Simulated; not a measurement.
# C4O4, PBE: a self-consistent calculation at fixed positions

Program: an electronic-structure code (development build), plane waves with its own PAW datasets. The cell is strained, with displaced atoms. It was generated, and needn't be a real material.

## Input

Lengths are in Å, energies in eV and positions fractional. Keys for the starting density, mixing and convergence are left out.

```yaml
crystal:
  lattice:
    - [5.65406062, 0.08205875, 0.00388513]
    - [0.08205875, 5.6663823, -0.0014911]
    - [0.00388513, -0.0014911, 5.69833436]
  atoms:
    - { symbol: C, position: [0.96154094, 0.95325908, 0.95860927] }
    - { symbol: C, position: [0.54155306, 0.04383681, 0.45806243] }
    - { symbol: C, position: [0.46136186, 0.53823378, 0.04593369] }
    - { symbol: C, position: [0.04790723, 0.45318752, 0.54144014] }
    - { symbol: O, position: [0.06401117, 0.0693779, 0.05799872] }
    - { symbol: O, position: [0.43584151, 0.93065932, 0.56128383] }
    - { symbol: O, position: [0.56419049, 0.43009768, 0.92549254] }
    - { symbol: O, position: [0.92627527, 0.56575456, 0.44236149] }
kpoints:
  mp_grid: { grid: [3, 3, 3], shift: [0.0, 0.5, 0.5] }
magnetization:
  spin_polarized: false
scf:
  occupations: { method: gaussian, width: 0.0243 }
  lower_state_search: "off"
hamiltonian:
  pseudopotentials: { kind: paw }
  xc: pbe
total_charge: -1
basis:
  ecutwfc: 420
```

## Result

- Free energy: -3263.1123 eV per cell, -407.8890 eV per atom (its zero depends on the PAW datasets)
- Energy extrapolated to zero smearing: -3263.1110 eV per cell
- Valence electrons: 41
- k-points at the start of the run: 14
- Spin: not polarised

Electrons near each atom are the smooth valence density's integral over a sphere (radii in Å: C 1.06, O 0.95). The spheres may overlap, only waves up to 11 Å⁻¹ are summed, and the values aren't ionic charges.

| Atom | Electrons |
|---|---|
| C 1 | 5.25 |
| C 2 | 5.18 |
| C 3 | 5.11 |
| C 4 | 5.08 |
| O 5 | 6.19 |
| O 6 | 6.16 |
| O 7 | 6.14 |
| O 8 | 6.13 |

Long-wave Fourier components of the smooth valence density, as its integral over the cell times exp(-iG·r), in electrons:

| h k l | d, Å | Re | Im |
|---|---|---|---|
| 0 0 1 | 5.698 | -0.25 | 0.52 |
| 0 1 0 | 5.665 | -0.12 | -0.25 |
| 1 0 0 | 5.652 | -0.20 | 0.17 |
| 1 1 0 | 4.060 | 0.00 | -4.35 |
| 0 1 -1 | 4.019 | 0.15 | -4.24 |
| 0 1 1 | 4.016 | 0.37 | -4.73 |
| 1 0 1 | 4.016 | 0.32 | -4.13 |
| 1 0 -1 | 4.010 | 0.36 | 3.67 |
| 1 -1 0 | 3.944 | 0.33 | -4.30 |
| 1 1 1 | 3.308 | 22.6 | 1.44 |
| 1 1 -1 | 3.306 | 22.8 | -0.80 |
| 1 -1 1 | 3.245 | 22.6 | -0.80 |
| 1 -1 -1 | 3.241 | 22.0 | 0.65 |
| 0 0 2 | 2.849 | 18.8 | 0.37 |

This state isn't known to be the ground state.
